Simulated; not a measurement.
# Sn4K2O6, r2SCAN: a self-consistent calculation at fixed positions

Program: an electronic-structure code (development build), plane waves with its own PAW datasets. The cell is a known structure type with other elements put in, at an estimated volume. It was generated, and needn't be a real material.

## Input

Lengths are in Å, energies in eV and positions fractional. Keys for the starting density, mixing and convergence are left out.

```yaml
crystal:
  lattice:
    - [3.293553, 5.704599, 0.0]
    - [-3.293553, 5.704599, 0.0]
    - [-3.293553, 1.901529, 6.788852]
  atoms:
    - { symbol: Sn, position: [0.0, 0.5, 0.0] }
    - { symbol: Sn, position: [0.5, 0.0, 0.0] }
    - { symbol: Sn, position: [0.5, 0.5, 0.0] }
    - { symbol: Sn, position: [0.0, 0.0, 0.0] }
    - { symbol: K, position: [0.1686, 0.6628, 0.5058] }
    - { symbol: K, position: [0.8314, 0.3372, 0.4942] }
    - { symbol: O, position: [0.1224, 0.7552, 0.8497] }
    - { symbol: O, position: [0.1224, 0.2727, 0.8497] }
    - { symbol: O, position: [0.6049, 0.2727, 0.8497] }
    - { symbol: O, position: [0.8776, 0.2448, 0.1503] }
    - { symbol: O, position: [0.3951, 0.7273, 0.1503] }
    - { symbol: O, position: [0.8776, 0.7273, 0.1503] }
kpoints:
  mp_grid: { grid: [4, 4, 3], shift: [0.0, 0.5, 0.5] }
magnetization:
  spin_polarized: false
scf:
  occupations: { method: fermi_dirac }
  lower_state_search: "off"
hamiltonian:
  pseudopotentials: { kind: paw }
  xc: r2scan
basis:
  ecutwfc: 500
```

## Result

- Free energy: -30648.6514 eV per cell, -2554.0543 eV per atom (its zero depends on the PAW datasets)
- Energy extrapolated to zero smearing: -30648.5872 eV per cell
- Valence electrons: 110
- k-points at the start of the run: 16
- Spin: not polarised

Electrons near each atom are the smooth valence density's integral over a sphere (radii in Å: Sn 1.40, K 1.40, O 0.95). The spheres may overlap, only waves up to 11 Å⁻¹ are summed, and the values aren't ionic charges.

| Atom | Electrons |
|---|---|
| Sn 1 | 12.37 |
| Sn 2 | 12.37 |
| Sn 3 | 12.37 |
| Sn 4 | 12.23 |
| K 5 | 7.80 |
| K 6 | 7.80 |
| O 7 | 5.70 |
| O 8 | 5.70 |
| O 9 | 5.70 |
| O 10 | 5.70 |
| O 11 | 5.70 |
| O 12 | 5.70 |

Long-wave Fourier components of the smooth valence density, as its integral over the cell times exp(-iG·r), in electrons:

| h k l | d, Å | Re | Im |
|---|---|---|---|
| 0 0 1 | 6.789 | 53.8 | 0.00 |
| 0 1 1 | 5.493 | 14.1 | 0.00 |
| 1 0 0 | 5.493 | 14.1 | 0.00 |
| 1 1 0 | 5.493 | 14.1 | 0.00 |
| 0 1 0 | 4.977 | -10.0 | 0.00 |
| 1 0 -1 | 4.977 | -10.0 | 0.00 |
| 1 1 1 | 4.977 | -10.0 | 0.00 |
| 0 1 2 | 3.799 | 4.43 | 0.00 |
| 1 0 1 | 3.799 | 4.44 | 0.00 |
| 1 1 -1 | 3.799 | 4.44 | 0.00 |
| 0 0 2 | 3.394 | 37.0 | 0.00 |
| 0 1 -1 | 3.315 | -2.80 | 0.00 |
| 1 0 -2 | 3.315 | -2.81 | 0.00 |
| 1 1 2 | 3.315 | -2.81 | 0.00 |

This state isn't known to be the ground state.
